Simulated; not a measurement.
# LaGeS4Li2, r2SCAN0: a self-consistent calculation at fixed positions

Program: an electronic-structure code (development build), plane waves with its own PAW datasets. The cell is a known structure type with other elements put in, then strained and with its atoms displaced. It was generated, and needn't be a real material.

## Input

Lengths are in Å, energies in eV and positions fractional. Keys for the starting density, mixing and convergence are left out.

```yaml
crystal:
  lattice:
    - [-3.251149, 3.214181, 3.706134]
    - [3.271323, -3.277367, 3.777023]
    - [3.197273, 3.223491, -3.759867]
  atoms:
    - { symbol: La, position: [0.009595, 0.012511, 0.039044] }
    - { symbol: Ge, position: [0.502979, 0.470057, 0.996597] }
    - { symbol: S, position: [0.460975, 0.459805, 0.620462] }
    - { symbol: S, position: [0.525574, 0.127468, 0.001143] }
    - { symbol: S, position: [0.880138, 0.888602, 0.394468] }
    - { symbol: S, position: [0.11751, 0.539433, 0.968956] }
    - { symbol: Li, position: [0.742375, 0.23763, 0.496253] }
    - { symbol: Li, position: [0.229043, 0.734174, 0.47238] }
kpoints:
  mp_grid: { grid: [2, 2, 3], shift: [0, 0, 0] }
magnetization:
  spin_polarized: false
scf:
  occupations: { method: fermi_dirac }
hamiltonian:
  pseudopotentials: { kind: paw }
  xc: r2scan0
total_charge: -1
basis:
  ecutwfc: 500
```

## Result

The hybrid ran on the mesh above. Its free energy and density were then corrected to a 4×4×4 mesh, by adding the change that an r2SCAN run showed between the two meshes.

- Free energy: -14599.7907 eV per cell, -1824.9738 eV per atom (its zero depends on the PAW datasets)
- Valence electrons: 56
- k-points at the start of the run: 8
- Spin: not polarised

Electrons near each atom are the smooth valence density's integral over a sphere (radii in Å: La 1.40, Ge 1.40, S 1.32, Li 1.40). The spheres may overlap, only waves up to 11 Å⁻¹ are summed, and the values aren't ionic charges.

| Atom | Electrons |
|---|---|
| La 1 | 8.23 |
| Ge 2 | 13.63 |
| S 3 | 5.64 |
| S 4 | 5.65 |
| S 5 | 5.52 |
| S 6 | 5.50 |
| Li 7 | 3.14 |
| Li 8 | 2.90 |

Long-wave Fourier components of the smooth valence density, as its integral over the cell times exp(-iG·r), in electrons:

| h k l | d, Å | Re | Im |
|---|---|---|---|
| 0 1 -1 | 4.920 | -8.00 | 1.72 |
| 0 1 0 | 4.906 | -6.72 | -3.08 |
| 1 0 -1 | 4.881 | -8.45 | 2.21 |
| 1 0 0 | 4.840 | -6.67 | -0.53 |
| 1 -1 0 | 4.601 | 14.8 | -2.60 |
| 0 0 1 | 4.525 | 15.4 | -0.80 |
| 1 1 -1 | 3.741 | 4.61 | 2.19 |
| 1 -1 -1 | 3.234 | 8.39 | -1.61 |
| 1 -1 1 | 3.218 | 8.12 | -3.31 |
| 0 2 -1 | 2.925 | 15.6 | -4.50 |
| 1 1 -2 | 2.895 | 15.9 | 9.66 |
| 2 0 -1 | 2.881 | 16.4 | -7.26 |
| 1 1 0 | 2.872 | 16.1 | 9.49 |
| 1 -2 0 | 2.723 | -3.67 | 0.21 |

This state isn't known to be the ground state.
